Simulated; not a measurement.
# LuZn, HSE06: a self-consistent calculation at fixed positions

Program: an electronic-structure code (development build), plane waves with its own PAW datasets. The cell matches entry 1523860 of the Crystallography Open Database, at 1.043 times its volume per atom.

## Input

Lengths are in Å, energies in eV and positions fractional. Keys for the starting density, mixing and convergence are left out.

```yaml
crystal:
  lattice:
    - [3.540491, 0.0, 0.0]
    - [0.0, 3.540491, 0.0]
    - [0.0, 0.0, 3.540491]
  atoms:
    - { symbol: Lu, position: [0.0, 0.0, 0.0] }
    - { symbol: Zn, position: [0.5, 0.5, 0.5] }
kpoints:
  mp_grid: { grid: [3, 3, 3], shift: [0, 0, 0] }
magnetization:
  spin_polarized: false
scf:
  occupations: { method: fermi_dirac }
hamiltonian:
  pseudopotentials: { kind: paw }
  xc: hse06
basis:
  ecutwfc: 420
```

## Result

The hybrid ran on the mesh above. Its free energy and density were then corrected to a 5×5×5 mesh, by adding the change that a PBE run showed between the two meshes.

- Free energy: -18051.7923 eV per cell, -9025.8961 eV per atom (its zero depends on the PAW datasets)
- Valence electrons: 37
- k-points at the start of the run: 4
- Spin: not polarised

Electrons near each atom are the smooth valence density's integral over a sphere (radii in Å: Lu 1.40, Zn 1.40). The spheres may overlap, only waves up to 11 Å⁻¹ are summed, and the values aren't ionic charges.

| Atom | Electrons |
|---|---|
| Lu 1 | 22.84 |
| Zn 2 | 11.30 |

Long-wave Fourier components of the smooth valence density, as its integral over the cell times exp(-iG·r), in electrons:

| h k l | d, Å | Re | Im |
|---|---|---|---|
| 0 0 1 | 3.541 | 9.44 | 0.00 |
| 0 1 0 | 3.541 | 9.44 | 0.00 |
| 1 0 0 | 3.541 | 9.44 | 0.00 |
| 0 1 1 | 2.503 | 22.8 | 0.00 |
| 0 1 -1 | 2.503 | 22.8 | 0.00 |
| 1 0 1 | 2.503 | 22.8 | 0.00 |
| 1 0 -1 | 2.503 | 22.8 | 0.00 |
| 1 1 0 | 2.503 | 22.8 | 0.00 |
| 1 -1 0 | 2.503 | 22.8 | 0.00 |
| 1 1 1 | 2.044 | 6.47 | 0.00 |
| 1 1 -1 | 2.044 | 6.47 | 0.00 |
| 1 -1 1 | 2.044 | 6.47 | 0.00 |
| 1 -1 -1 | 2.044 | 6.47 | 0.00 |
| 0 0 2 | 1.770 | 16.8 | 0.00 |

This state isn't known to be the ground state.
